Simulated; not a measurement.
# Sn3Lu, PBEsol with spin-orbit coupling: a self-consistent calculation at fixed positions

Program: an electronic-structure code (development build), plane waves with its own PAW datasets. The cell is a known structure type with other elements put in, then strained and with its atoms displaced. It was generated, and needn't be a real material.

## Input

Lengths are in Å, energies in eV and positions fractional. Keys for the starting density, mixing and convergence are left out.

```yaml
crystal:
  lattice:
    - [4.76696, -0.01726, 0.091324]
    - [-0.01726, 4.582461, 0.117202]
    - [0.091324, 0.117202, 4.444057]
  atoms:
    - { symbol: Sn, position: [0.004964, 0.493197, 0.487531] }
    - { symbol: Sn, position: [0.511984, 0.996445, 0.504237] }
    - { symbol: Sn, position: [0.503511, 0.501268, 0.005439] }
    - { symbol: Lu, position: [0.001112, 0.995371, 0.018506] }
kpoints:
  mp_grid: { grid: [4, 4, 4], shift: [0.5, 0.5, 0.0] }
magnetization:
  noncollinear: true
  spin_orbit: true
scf:
  occupations: { method: cold, width: 0.1378 }
hamiltonian:
  pseudopotentials: { kind: paw_fr }
  xc: pbesol
basis:
  ecutwfc: 420
```

## Result

- Free energy: -32485.3507 eV per cell, -8121.3377 eV per atom (its zero depends on the PAW datasets)
- Energy extrapolated to zero smearing: -32485.3478 eV per cell
- Valence electrons: 67
- k-points at the start of the run: 32
- Spin: spinor wavefunctions, with every site's spin moment under 0.01 μB

Electrons near each atom are the smooth valence density's integral over a sphere (radii in Å: Sn 1.40, Lu 1.40). The spheres may overlap, only waves up to 11 Å⁻¹ are summed, and the values aren't ionic charges.

| Atom | Electrons |
|---|---|
| Sn 1 | 12.30 |
| Sn 2 | 12.29 |
| Sn 3 | 12.28 |
| Lu 4 | 22.87 |

Long-wave Fourier components of the smooth valence density, as the integral over the cell of the density times exp(-iG·r), in electrons:

| h k l | d, Å | Re | Im |
|---|---|---|---|
| 1 0 0 | 4.764 | 10.1 | 0.58 |
| 0 1 0 | 4.578 | 9.95 | 0.47 |
| 0 0 1 | 4.437 | 9.77 | -3.30 |
| 1 -1 0 | 3.316 | 9.28 | 0.74 |
| 1 0 1 | 3.314 | 9.08 | -3.06 |
| 1 1 0 | 3.286 | 9.20 | 0.51 |
| 0 1 1 | 3.272 | 9.08 | -0.12 |
| 1 0 -1 | 3.184 | 9.01 | 2.37 |
| 0 1 -1 | 3.106 | 8.80 | 1.61 |
| 1 1 1 | 2.727 | 38.4 | -1.93 |
| 1 -1 -1 | 2.669 | 37.6 | -0.19 |
| 1 -1 1 | 2.643 | 37.2 | -3.61 |
| 1 1 -1 | 2.562 | 36.2 | 1.52 |
| 2 0 0 | 2.382 | 33.9 | -1.86 |

This state isn't known to be the ground state.
